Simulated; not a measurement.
# LiCa, PBE: a self-consistent calculation at fixed positions

Program: an electronic-structure code (development build), plane waves with its own PAW datasets. The cell is a crystal's, with a point defect. It was generated, and needn't be a real material.

## Input

Lengths are in Å, energies in eV and positions fractional. Keys for the starting density, mixing and convergence are left out.

```yaml
crystal:
  lattice:
    - [0.012071, 5.35034, -0.015596]
    - [5.346014, 0.012071, 0.009766]
    - [2.668764, 2.697621, -5.640265]
  atoms:
    - { symbol: Li, position: [0.00504, 0.95761, 0.045761] }
    - { symbol: Ca, position: [0.26861, 0.749755, 0.488957] }
kpoints:
  mp_grid: { grid: [4, 4, 3], shift: [0.5, 0.0, 0.5] }
magnetization:
  spin_polarized: false
scf:
  occupations: { method: fermi_dirac }
  lower_state_search: "off"
hamiltonian:
  pseudopotentials: { kind: paw }
  xc: pbe
basis:
  ecutwfc: 420
```

## Result

- Free energy: -2019.7943 eV per cell, -1009.8971 eV per atom (its zero depends on the PAW datasets)
- Energy extrapolated to zero smearing: -2019.7563 eV per cell
- Valence electrons: 13
- k-points at the start of the run: 24
- Spin: not polarised

Electrons near each atom are the smooth valence density's integral over a sphere (radii in Å: Li 1.40, Ca 1.40). The spheres may overlap, only waves up to 11 Å⁻¹ are summed, and the values aren't ionic charges.

| Atom | Electrons |
|---|---|
| Li 1 | 2.27 |
| Ca 2 | 8.20 |

Long-wave Fourier components of the smooth valence density, as its integral over the cell times exp(-iG·r), in electrons:

| h k l | d, Å | Re | Im |
|---|---|---|---|
| 0 0 1 | 5.637 | -5.56 | -1.26 |
| 1 0 1 | 4.845 | 2.44 | 6.59 |
| 0 1 0 | 4.837 | 2.15 | 7.94 |
| 0 1 1 | 4.824 | 2.75 | -7.36 |
| 1 0 0 | 4.823 | 1.36 | -7.31 |
| 1 1 1 | 3.790 | -4.49 | 0.19 |
| 1 -1 0 | 3.773 | -4.53 | 0.18 |
| 1 1 2 | 3.148 | 7.41 | -0.48 |
| 1 -1 1 | 3.145 | 7.22 | -1.29 |
| 1 1 0 | 3.143 | 7.46 | -0.23 |
| 1 -1 -1 | 3.126 | 7.41 | -1.07 |
| 1 0 2 | 3.084 | 1.51 | -6.64 |
| 0 1 -1 | 3.080 | 1.03 | -4.69 |
| 0 1 2 | 3.069 | 0.81 | 5.01 |

This state isn't known to be the ground state.
